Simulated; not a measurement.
# Cu2Pr2, PBE: a self-consistent calculation at fixed positions

Program: an electronic-structure code (development build), plane waves with its own PAW datasets. The cell is a known structure type with other elements put in, at an estimated volume. It was generated, and needn't be a real material.

## Input

Lengths are in Å, energies in eV and positions fractional. Keys for the starting density, mixing and convergence are left out.

```yaml
crystal:
  lattice:
    - [3.58173888, 0.0, 0.0]
    - [0.0, 7.16347777, 0.0]
    - [0.0, 0.0, 3.58173888]
  atoms:
    - { symbol: Cu, position: [0.0, 0.0, 0.0], spin: 1.0 }
    - { symbol: Cu, position: [0.0, 0.5, 0.0], spin: 1.0 }
    - { symbol: Pr, position: [0.5, 0.25, 0.5], spin: 2.0 }
    - { symbol: Pr, position: [0.5, 0.75, 0.5], spin: 2.0 }
kpoints:
  mp_grid: { grid: [5, 3, 5], shift: [0.5, 0.0, 0.5] }
magnetization:
  spin_polarized: true
scf:
  occupations: { method: fermi_dirac }
hamiltonian:
  pseudopotentials: { kind: paw }
  xc: pbe
basis:
  ecutwfc: 420
```

## Result

- Free energy: -27119.9525 eV per cell, -6779.9881 eV per atom (its zero depends on the PAW datasets)
- Energy extrapolated to zero smearing: -27119.7246 eV per cell
- Valence electrons: 64
- k-points at the start of the run: 38 (the crystal's symmetry wasn't imposed)
- Spin: collinear
- Total spin moment of the cell: about 4.8 μB

Electrons near each atom are the smooth valence density's integral over a sphere (radii in Å: Cu 1.40, Pr 1.40). The spheres may overlap, only waves up to 11 Å⁻¹ are summed, and the values aren't ionic charges. The spin moments are the program's own, from other spheres that don't overlap.

| Atom | Electrons | Spin moment, μB |
|---|---|---|
| Cu 1 | 18.40 | 0.04 |
| Cu 2 | 18.40 | 0.04 |
| Pr 3 | 10.55 | 2.20 |
| Pr 4 | 10.55 | 2.20 |

Long-wave Fourier components of the smooth valence density, as the integral over the cell of the density times exp(-iG·r), in electrons:

| h k l | d, Å | Re | Im |
|---|---|---|---|
| 0 2 0 | 3.582 | 17.4 | 0.00 |
| 0 0 1 | 3.582 | 17.4 | 0.00 |
| 1 0 0 | 3.582 | 17.4 | 0.00 |
| 0 2 1 | 2.533 | 35.2 | 0.00 |
| 0 2 -1 | 2.533 | 35.2 | 0.00 |
| 1 2 0 | 2.533 | 35.2 | 0.00 |
| 1 -2 0 | 2.533 | 35.2 | 0.00 |
| 1 0 1 | 2.533 | 35.2 | 0.00 |
| 1 0 -1 | 2.533 | 35.2 | 0.00 |
| 1 2 1 | 2.068 | 17.6 | 0.00 |
| 1 2 -1 | 2.068 | 17.6 | 0.00 |
| 1 -2 1 | 2.068 | 17.6 | 0.00 |
| 1 -2 -1 | 2.068 | 17.6 | 0.00 |
| 0 4 0 | 1.791 | 23.9 | 0.00 |

This state isn't known to be the ground state. An open f shell has many self-consistent states, and a run often ends in a higher one.
